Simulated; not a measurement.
# STh, PBE: a self-consistent calculation at fixed positions

Program: an electronic-structure code (development build), plane waves with its own PAW datasets. The cell is a known structure type with other elements put in, then strained and with its atoms displaced. It was generated, and needn't be a real material.

## Input

Lengths are in Å, energies in eV and positions fractional. Keys for the starting density, mixing and convergence are left out.

```yaml
crystal:
  lattice:
    - [-0.027984, 2.823702, 2.793617]
    - [2.747916, 0.006076, 2.759556]
    - [2.771238, 2.812963, -0.017246]
  atoms:
    - { symbol: S, position: [0.443513, 0.516536, 0.516709] }
    - { symbol: Th, position: [0.001146, 0.945307, 0.035683] }
kpoints:
  mp_grid: { grid: [6, 6, 6], shift: [0.0, 0.0, 0.5] }
magnetization:
  spin_polarized: false
scf:
  occupations: { method: fermi_dirac, width: 0.0613 }
  lower_state_search: "off"
hamiltonian:
  pseudopotentials: { kind: paw }
  xc: pbe
basis:
  ecutwfc: 420
```

## Result

- Free energy: -14138.9989 eV per cell, -7069.4995 eV per atom (its zero depends on the PAW datasets)
- Energy extrapolated to zero smearing: -14138.9921 eV per cell
- Valence electrons: 18
- k-points at the start of the run: 108
- Spin: not polarised

Electrons near each atom are the smooth valence density's integral over a sphere (radii in Å: S 1.32, Th 1.40). The spheres may overlap, only waves up to 11 Å⁻¹ are summed, and the values aren't ionic charges.

| Atom | Electrons |
|---|---|
| S 1 | 5.73 |
| Th 2 | 8.74 |

Long-wave Fourier components of the smooth valence density, as its integral over the cell times exp(-iG·r), in electrons:

| h k l | d, Å | Re | Im |
|---|---|---|---|
| 1 0 0 | 3.251 | 1.68 | -1.11 |
| 0 0 1 | 3.235 | 1.37 | -0.69 |
| 1 1 1 | 3.208 | 1.43 | 0.06 |
| 0 1 0 | 3.198 | 1.18 | 1.81 |
| 1 0 1 | 2.815 | 5.51 | -0.18 |
| 1 1 0 | 2.785 | 5.28 | 1.64 |
| 0 1 1 | 2.773 | 5.40 | -0.09 |
| 2 1 1 | 1.986 | 1.69 | 0.51 |
| 1 0 -1 | 1.983 | 1.68 | 0.58 |
| 1 -1 0 | 1.977 | 1.61 | 0.05 |
| 1 1 2 | 1.974 | 1.72 | -0.07 |
| 0 1 -1 | 1.974 | 1.61 | 0.50 |
| 1 2 1 | 1.947 | 1.55 | 0.41 |
| 2 0 1 | 1.700 | 0.08 | -0.20 |

This state isn't known to be the ground state.
